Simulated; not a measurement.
# Cu6Al12, LDA: a self-consistent calculation at fixed positions

Program: an electronic-structure code (development build), plane waves with its own PAW datasets. The cell is a slab in vacuum. It was generated, and needn't be a real material.

## Input

Lengths are in Å, energies in eV and positions fractional. Keys for the starting density, mixing and convergence are left out.

```yaml
crystal:
  lattice:
    - [4.971978, 0.0, 0.0]
    - [-1.12598, -4.6793, 0.0]
    - [0.0, 0.0, 27.03308696]
  atoms:
    - { symbol: Cu, position: [0.689848, 0.304202, 0.3943866] }
    - { symbol: Cu, position: [0.290816, 0.710474, 0.54417118] }
    - { symbol: Cu, position: [0.912998, 0.089756, 0.67217575] }
    - { symbol: Cu, position: [0.868628, 0.068925, 0.32122715] }
    - { symbol: Cu, position: [0.540034, 0.512356, 0.46100545] }
    - { symbol: Cu, position: [0.186442, 0.916505, 0.60760288] }
    - { symbol: Al, position: [0.790179, 0.558848, 0.3144295] }
    - { symbol: Al, position: [0.339755, 0.907697, 0.451409] }
    - { symbol: Al, position: [0.956672, 0.342432, 0.59590475] }
    - { symbol: Al, position: [0.240609, 0.419899, 0.38177331] }
    - { symbol: Al, position: [0.866606, 0.814909, 0.52233149] }
    - { symbol: Al, position: [0.450976, 0.25872, 0.66753947] }
    - { symbol: Al, position: [0.879, 0.846935, 0.40730945] }
    - { symbol: Al, position: [0.502975, 0.262332, 0.54513567] }
    - { symbol: Al, position: [0.126374, 0.646883, 0.6855705] }
    - { symbol: Al, position: [0.389613, 0.950469, 0.33625009] }
    - { symbol: Al, position: [0.030198, 0.335489, 0.47059234] }
    - { symbol: Al, position: [0.580736, 0.746247, 0.61607328] }
kpoints:
  mp_grid: { grid: [4, 4, 1], shift: [0.0, 0.0, 0.0] }
magnetization:
  spin_polarized: false
scf:
  occupations: { method: fermi_dirac }
  lower_state_search: "off"
hamiltonian:
  pseudopotentials: { kind: paw }
  xc: lda
efield:
  axis: 3
  dipole_correction: true
  amplitude: 0.207
basis:
  ecutwfc: 420
```

## Result

- Free energy: -45486.0313 eV per cell, -2527.0017 eV per atom (its zero depends on the PAW datasets)
- Energy extrapolated to zero smearing: -45485.9054 eV per cell
- Valence electrons: 150
- k-points at the start of the run: 10
- Spin: not polarised

Electrons near each atom are the smooth valence density's integral over a sphere (radii in Å: Cu 1.40, Al 1.40). The spheres may overlap, only waves up to 11 Å⁻¹ are summed, and the values aren't ionic charges.

| Atom | Electrons |
|---|---|
| Cu 1 | 19.03 |
| Cu 2 | 19.15 |
| Cu 3 | 18.69 |
| Cu 4 | 18.75 |
| Cu 5 | 19.05 |
| Cu 6 | 19.23 |
| Al 7 | 2.01 |
| Al 8 | 2.19 |
| Al 9 | 2.19 |
| Al 10 | 2.21 |
| Al 11 | 2.15 |
| Al 12 | 2.03 |
| Al 13 | 2.27 |
| Al 14 | 2.16 |
| Al 15 | 1.96 |
| Al 16 | 2.03 |
| Al 17 | 2.14 |
| Al 18 | 2.26 |

Long-wave Fourier components of the smooth valence density, as its integral over the cell times exp(-iG·r), in electrons:

| h k l | d, Å | Re | Im |
|---|---|---|---|
| 0 0 1 | 27.033 | -109 | 0.24 |
| 0 0 2 | 13.517 | 24.8 | -1.71 |
| 0 0 3 | 9.011 | 31.8 | 2.72 |
| 0 0 4 | 6.758 | -29.5 | -0.74 |
| 0 0 5 | 5.407 | -0.79 | -3.25 |
| 1 0 0 | 4.834 | 5.99 | 8.47 |
| 1 0 1 | 4.758 | 35.8 | 14.7 |
| 1 0 -1 | 4.758 | -21.2 | -10.2 |
| 0 1 0 | 4.679 | 16.3 | -5.04 |
| 0 1 1 | 4.611 | -16.1 | 9.18 |
| 0 1 -1 | 4.611 | 16.6 | -17.1 |
| 1 0 2 | 4.552 | -73.3 | -41.0 |
| 1 0 -2 | 4.552 | 10.0 | -2.22 |
| 0 0 6 | 4.505 | 12.7 | 4.88 |

This state isn't known to be the ground state.
